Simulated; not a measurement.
# Rb4Cu4O4, r2SCAN: a self-consistent calculation at fixed positions

Program: an electronic-structure code (development build), plane waves with its own PAW datasets. The cell matches entry 1527532 of the Crystallography Open Database, at 1.002 times its volume per atom.

## Input

Lengths are in Å, energies in eV and positions fractional. Keys for the starting density, mixing and convergence are left out.

```yaml
crystal:
  lattice:
    - [0.0, 0.0, 5.813769]
    - [4.783101, -4.783101, 2.906885]
    - [4.783101, 4.783101, -2.906885]
  atoms:
    - { symbol: Rb, position: [0.25, 0.18, 0.18] }
    - { symbol: Rb, position: [0.57, 0.18, 0.82] }
    - { symbol: Rb, position: [0.25, 0.82, 0.82] }
    - { symbol: Rb, position: [0.93, 0.82, 0.18] }
    - { symbol: Cu, position: [0.897, 0.203, 0.497] }
    - { symbol: Cu, position: [0.9, 0.497, 0.797] }
    - { symbol: Cu, position: [0.603, 0.797, 0.503] }
    - { symbol: Cu, position: [0.6, 0.503, 0.203] }
    - { symbol: O, position: [0.75, 0.18, 0.18] }
    - { symbol: O, position: [0.07, 0.18, 0.82] }
    - { symbol: O, position: [0.75, 0.82, 0.82] }
    - { symbol: O, position: [0.43, 0.82, 0.18] }
kpoints:
  mp_grid: { grid: [4, 3, 3], shift: [0.0, 0.5, 0.5] }
magnetization:
  spin_polarized: false
scf:
  occupations: { method: cold, width: 0.0214 }
  lower_state_search: "off"
hamiltonian:
  pseudopotentials: { kind: paw }
  xc: r2scan
basis:
  ecutwfc: 500
```

## Result

- Free energy: -41907.4964 eV per cell, -3492.2914 eV per atom (its zero depends on the PAW datasets)
- Energy extrapolated to zero smearing: -41907.4964 eV per cell
- Valence electrons: 136
- k-points at the start of the run: 19
- Spin: not polarised

Electrons near each atom are the smooth valence density's integral over a sphere (radii in Å: Rb 1.40, Cu 1.40, O 0.95). The spheres may overlap, only waves up to 11 Å⁻¹ are summed, and the values aren't ionic charges.

| Atom | Electrons |
|---|---|
| Rb 1 | 7.57 |
| Rb 2 | 7.57 |
| Rb 3 | 7.57 |
| Rb 4 | 7.57 |
| Cu 5 | 18.16 |
| Cu 6 | 18.16 |
| Cu 7 | 18.16 |
| Cu 8 | 18.16 |
| O 9 | 5.56 |
| O 10 | 5.56 |
| O 11 | 5.56 |
| O 12 | 5.56 |

Long-wave Fourier components of the smooth valence density, as the integral over the cell of the density times exp(-iG·r), in electrons:

| h k l | d, Å | Re | Im |
|---|---|---|---|
| 0 0 1 | 6.764 | -2.53 | 0.00 |
| 0 1 0 | 6.764 | -2.53 | 0.00 |
| 1 0 -1 | 4.968 | 0.00 | -39.5 |
| 1 1 0 | 4.968 | 0.00 | -39.5 |
| 1 1 -1 | 4.968 | 0.00 | 39.5 |
| 1 0 0 | 4.968 | 0.00 | 39.5 |
| 0 1 1 | 4.783 | -11.0 | 0.00 |
| 0 1 -1 | 4.783 | -11.0 | 0.00 |
| 1 0 1 | 3.446 | 0.00 | 9.99 |
| 1 0 -2 | 3.446 | 0.00 | -11.2 |
| 1 1 1 | 3.446 | 0.00 | -11.2 |
| 1 1 -2 | 3.446 | 0.00 | 9.99 |
| 1 2 0 | 3.446 | 0.00 | -9.99 |
| 1 2 -1 | 3.446 | 0.00 | 11.2 |

This state isn't known to be the ground state.
